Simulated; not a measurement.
# Li3LaTl2, HSE06: a self-consistent calculation at fixed positions

Program: an electronic-structure code (development build), plane waves with its own PAW datasets. The cell is a known structure type with other elements put in, then strained and with its atoms displaced. It was generated, and needn't be a real material.

## Input

Lengths are in Å, energies in eV and positions fractional. Keys for the starting density, mixing and convergence are left out.

```yaml
crystal:
  lattice:
    - [2.082241, 4.146918, -0.224398]
    - [-2.211541, 4.221569, -0.039986]
    - [-0.292624, -0.242212, 7.4137]
  atoms:
    - { symbol: Li, position: [0.31673, 0.343362, 0.660205] }
    - { symbol: Li, position: [0.659161, 0.673282, 0.348146] }
    - { symbol: Li, position: [0.004463, 0.018551, 0.501714] }
    - { symbol: La, position: [0.992141, 0.983945, 0.007931] }
    - { symbol: Tl, position: [0.34834, 0.313544, 0.249324] }
    - { symbol: Tl, position: [0.686341, 0.627682, 0.747334] }
kpoints:
  mp_grid: { grid: [3, 3, 2], shift: [0, 0, 0] }
magnetization:
  spin_polarized: false
scf:
  occupations: { method: fermi_dirac }
hamiltonian:
  pseudopotentials: { kind: paw }
  xc: hse06
basis:
  ecutwfc: 420
```

## Result

The hybrid ran on the mesh above. Its free energy and density were then corrected to a 5×5×3 mesh, by adding the change that a PBE run showed between the two meshes.

- Free energy: -29765.5084 eV per cell, -4960.9181 eV per atom (its zero depends on the PAW datasets)
- Valence electrons: 46
- k-points at the start of the run: 10
- Spin: not polarised

Electrons near each atom are the smooth valence density's integral over a sphere (radii in Å: Li 1.40, La 1.40, Tl 1.40). The spheres may overlap, only waves up to 11 Å⁻¹ are summed, and the values aren't ionic charges.

| Atom | Electrons |
|---|---|
| Li 1 | 2.80 |
| Li 2 | 2.80 |
| Li 3 | 2.62 |
| La 4 | 8.18 |
| Tl 5 | 11.44 |
| Tl 6 | 11.43 |

Long-wave Fourier components of the smooth valence density, as its integral over the cell times exp(-iG·r), in electrons:

| h k l | d, Å | Re | Im |
|---|---|---|---|
| 0 0 1 | 7.382 | 3.22 | -0.35 |
| 1 1 0 | 4.176 | -2.45 | -0.10 |
| 0 1 0 | 3.868 | -3.90 | -1.33 |
| 1 0 0 | 3.754 | -2.68 | 0.97 |
| 1 1 -1 | 3.742 | -7.56 | 0.59 |
| 0 0 2 | 3.691 | -11.0 | -0.85 |
| 1 1 1 | 3.535 | 15.6 | 2.06 |
| 1 0 -1 | 3.495 | 15.0 | -1.36 |
| 0 1 1 | 3.491 | -6.13 | -2.40 |
| 0 1 -1 | 3.364 | 13.7 | 3.22 |
| 1 0 1 | 3.215 | -6.58 | 1.54 |
| 1 1 -2 | 2.861 | 9.20 | 0.84 |
| 1 0 -2 | 2.780 | 14.5 | 0.17 |
| 0 1 2 | 2.732 | 9.64 | 1.41 |

This state isn't known to be the ground state.
